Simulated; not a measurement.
# La3N, a composed functional: a self-consistent calculation at fixed positions

Program: an electronic-structure code (development build), plane waves with its own PAW datasets. The cell is a crystal's, with a point defect. It was generated, and needn't be a real material.

## Input

Lengths are in Å, energies in eV and positions fractional. Keys for the starting density, mixing and convergence are left out.

```yaml
crystal:
  lattice:
    - [5.041451, 0.082856, -0.099804]
    - [0.082856, 5.234069, 0.057753]
    - [-0.099804, 0.057753, 5.332307]
  atoms:
    - { symbol: La, position: [0.50883, 0.510864, 0.99751] }
    - { symbol: La, position: [0.009691, 0.521805, 0.507657] }
    - { symbol: La, position: [0.478007, 0.979007, 0.488042] }
    - { symbol: "N", position: [0.507012, 0.500048, 0.495947] }
kpoints:
  mp_grid: { grid: [2, 2, 2], shift: [0, 0, 0] }
magnetization:
  spin_polarized: false
scf:
  occupations: { method: fermi_dirac }
hamiltonian:
  pseudopotentials: { kind: paw }
  xc:
    exchange: pbe
    correlation: pbe
    exx: { coeff: 0.468, omega: 0.161 }
basis:
  ecutwfc: 420
```

## Result

The hybrid ran on the mesh above. Its free energy and density were then corrected to a 4×4×4 mesh, by adding the change that a PBE run showed between the two meshes.

- Free energy: -19160.1703 eV per cell, -4790.0426 eV per atom (its zero depends on the PAW datasets)
- Valence electrons: 38
- k-points at the start of the run: 8
- Spin: not polarised

Electrons near each atom are the smooth valence density's integral over a sphere (radii in Å: La 1.40, N 1.02). The spheres may overlap, only waves up to 11 Å⁻¹ are summed, and the values aren't ionic charges.

| Atom | Electrons |
|---|---|
| La 1 | 8.12 |
| La 2 | 8.20 |
| La 3 | 8.17 |
| N 4 | 4.82 |

Long-wave Fourier components of the smooth valence density, as its integral over the cell times exp(-iG·r), in electrons:

| h k l | d, Å | Re | Im |
|---|---|---|---|
| 0 0 1 | 5.328 | -12.0 | -0.20 |
| 0 1 0 | 5.231 | -11.9 | 2.55 |
| 1 0 0 | 5.037 | -11.5 | -0.84 |
| 0 1 1 | 3.776 | -1.19 | -1.71 |
| 1 0 -1 | 3.734 | -1.23 | 0.50 |
| 0 1 -1 | 3.691 | -1.05 | -0.45 |
| 1 1 0 | 3.689 | -0.90 | -1.18 |
| 1 0 1 | 3.591 | -0.90 | 1.77 |
| 1 -1 0 | 3.570 | -0.93 | -0.49 |
| 1 1 -1 | 3.051 | 8.31 | -0.12 |
| 1 -1 -1 | 3.027 | 8.30 | 0.42 |
| 1 1 1 | 3.016 | 7.97 | 0.07 |
| 1 -1 1 | 2.908 | 7.80 | 0.55 |
| 0 0 2 | 2.664 | 12.8 | 0.43 |

This state isn't known to be the ground state.
